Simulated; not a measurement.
# HRb2Cl6, r2SCAN: a self-consistent calculation at fixed positions

Program: an electronic-structure code (development build), plane waves with its own PAW datasets. The cell is a known structure type with other elements put in, then strained and with its atoms displaced. It was generated, and needn't be a real material.

## Input

Lengths are in Å, energies in eV and positions fractional. Keys for the starting density, mixing and convergence are left out.

```yaml
crystal:
  lattice:
    - [0.002408, 4.952367, 4.95574]
    - [4.956537, 0.002415, 4.955732]
    - [4.960187, 4.956009, -0.001234]
  atoms:
    - { symbol: H, position: [0.006567, 0.996209, 0.00591] }
    - { symbol: Rb, position: [0.254232, 0.259143, 0.253944] }
    - { symbol: Rb, position: [0.752676, 0.736477, 0.742692] }
    - { symbol: Cl, position: [0.236201, 0.762469, 0.766254] }
    - { symbol: Cl, position: [0.76178, 0.236101, 0.759482] }
    - { symbol: Cl, position: [0.759433, 0.249087, 0.22478] }
    - { symbol: Cl, position: [0.246209, 0.763854, 0.238016] }
    - { symbol: Cl, position: [0.767232, 0.777813, 0.217555] }
    - { symbol: Cl, position: [0.25428, 0.2452, 0.76617] }
kpoints:
  mp_grid: { grid: [3, 3, 3], shift: [0.0, 0.0, 0.0] }
magnetization:
  spin_polarized: false
scf:
  occupations: { method: fermi_dirac, width: 0.019 }
  lower_state_search: "off"
hamiltonian:
  pseudopotentials: { kind: paw }
  xc: r2scan
basis:
  ecutwfc: 500
```

## Result

- Free energy: -13078.1311 eV per cell, -1453.1257 eV per atom (its zero depends on the PAW datasets)
- Energy extrapolated to zero smearing: -13078.1092 eV per cell
- Valence electrons: 61
- k-points at the start of the run: 14
- Spin: not polarised

Electrons near each atom are the smooth valence density's integral over a sphere (radii in Å: H 0.66, Rb 1.40, Cl 1.28). The spheres may overlap, only waves up to 11 Å⁻¹ are summed, and the values aren't ionic charges.

| Atom | Electrons |
|---|---|
| H 1 | 0.31 |
| Rb 2 | 7.45 |
| Rb 3 | 7.45 |
| Cl 4 | 6.00 |
| Cl 5 | 6.00 |
| Cl 6 | 6.01 |
| Cl 7 | 6.01 |
| Cl 8 | 6.01 |
| Cl 9 | 6.00 |

Long-wave Fourier components of the smooth valence density, as its integral over the cell times exp(-iG·r), in electrons:

| h k l | d, Å | Re | Im |
|---|---|---|---|
| 0 0 1 | 5.725 | 4.30 | 0.10 |
| 1 1 1 | 5.723 | 3.64 | -0.04 |
| 1 0 0 | 5.720 | 2.54 | -0.08 |
| 0 1 0 | 5.720 | 2.42 | -0.10 |
| 0 1 1 | 4.957 | -1.07 | -0.38 |
| 1 1 0 | 4.956 | -1.05 | 1.07 |
| 1 0 1 | 4.953 | -1.30 | 0.55 |
| 1 1 2 | 3.506 | 2.04 | -0.44 |
| 1 0 -1 | 3.505 | 2.37 | 0.50 |
| 1 2 1 | 3.505 | 2.06 | 1.60 |
| 0 1 -1 | 3.504 | 2.36 | 0.60 |
| 2 1 1 | 3.503 | 2.08 | 1.57 |
| 1 -1 0 | 3.502 | 2.10 | -0.56 |
| 0 1 2 | 2.990 | 1.23 | 0.01 |

This state isn't known to be the ground state.
